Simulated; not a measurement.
# Au4I4, PBE: a self-consistent calculation at fixed positions

Program: an electronic-structure code (development build), plane waves with its own PAW datasets. The cell is strained, with displaced atoms. It was generated, and needn't be a real material.

## Input

Lengths are in Å, energies in eV and positions fractional. Keys for the starting density, mixing and convergence are left out.

```yaml
crystal:
  lattice:
    - [4.257025, 0.029287, -0.052046]
    - [0.029287, 4.370842, -0.073488]
    - [-0.164275, -0.231952, 13.539372]
  atoms:
    - { symbol: Au, position: [0.975514, 0.061248, 0.001178] }
    - { symbol: Au, position: [0.498214, 0.001739, 0.529726] }
    - { symbol: Au, position: [0.49479, 0.557811, 0.996787] }
    - { symbol: Au, position: [0.97097, 0.536869, 0.500563] }
    - { symbol: I, position: [0.288316, 0.297428, 0.147749] }
    - { symbol: I, position: [0.21157, 0.252346, 0.661993] }
    - { symbol: I, position: [0.790297, 0.735674, 0.344474] }
    - { symbol: I, position: [0.787786, 0.772816, 0.837942] }
kpoints:
  mp_grid: { grid: [4, 4, 2], shift: [0.0, 0.0, 0.0] }
magnetization:
  spin_polarized: false
scf:
  occupations: { method: fermi_dirac }
  lower_state_search: "off"
hamiltonian:
  pseudopotentials: { kind: paw }
  xc: pbe
basis:
  ecutwfc: 420
```

## Result

- Free energy: -82648.4527 eV per cell, -10331.0566 eV per atom (its zero depends on the PAW datasets)
- Energy extrapolated to zero smearing: -82648.4525 eV per cell
- Valence electrons: 144
- k-points at the start of the run: 20
- Spin: not polarised

Electrons near each atom are the smooth valence density's integral over a sphere (radii in Å: Au 1.40, I 1.40). The spheres may overlap, only waves up to 11 Å⁻¹ are summed, and the values aren't ionic charges.

| Atom | Electrons |
|---|---|
| Au 1 | 17.85 |
| Au 2 | 17.85 |
| Au 3 | 17.82 |
| Au 4 | 17.91 |
| I 5 | 15.16 |
| I 6 | 15.19 |
| I 7 | 15.16 |
| I 8 | 15.11 |

Long-wave Fourier components of the smooth valence density, as its integral over the cell times exp(-iG·r), in electrons:

| h k l | d, Å | Re | Im |
|---|---|---|---|
| 0 0 1 | 13.531 | 0.97 | 4.92 |
| 0 0 2 | 6.765 | 43.9 | -6.36 |
| 0 0 3 | 4.510 | 2.88 | 3.74 |
| 0 1 0 | 4.369 | -3.01 | 3.37 |
| 1 0 0 | 4.256 | 5.77 | 4.26 |
| 0 1 -1 | 4.199 | -1.55 | -12.2 |
| 0 1 1 | 4.117 | -0.06 | 3.00 |
| 1 0 -1 | 4.088 | -4.07 | -3.77 |
| 1 0 1 | 4.032 | -3.35 | -0.25 |
| 0 1 -2 | 3.728 | 43.1 | 3.18 |
| 1 0 -2 | 3.642 | 39.3 | -6.59 |
| 0 1 2 | 3.615 | -42.3 | -0.11 |
| 1 0 2 | 3.564 | -43.1 | 12.2 |
| 0 0 4 | 3.383 | 17.2 | -10.1 |

This state isn't known to be the ground state.
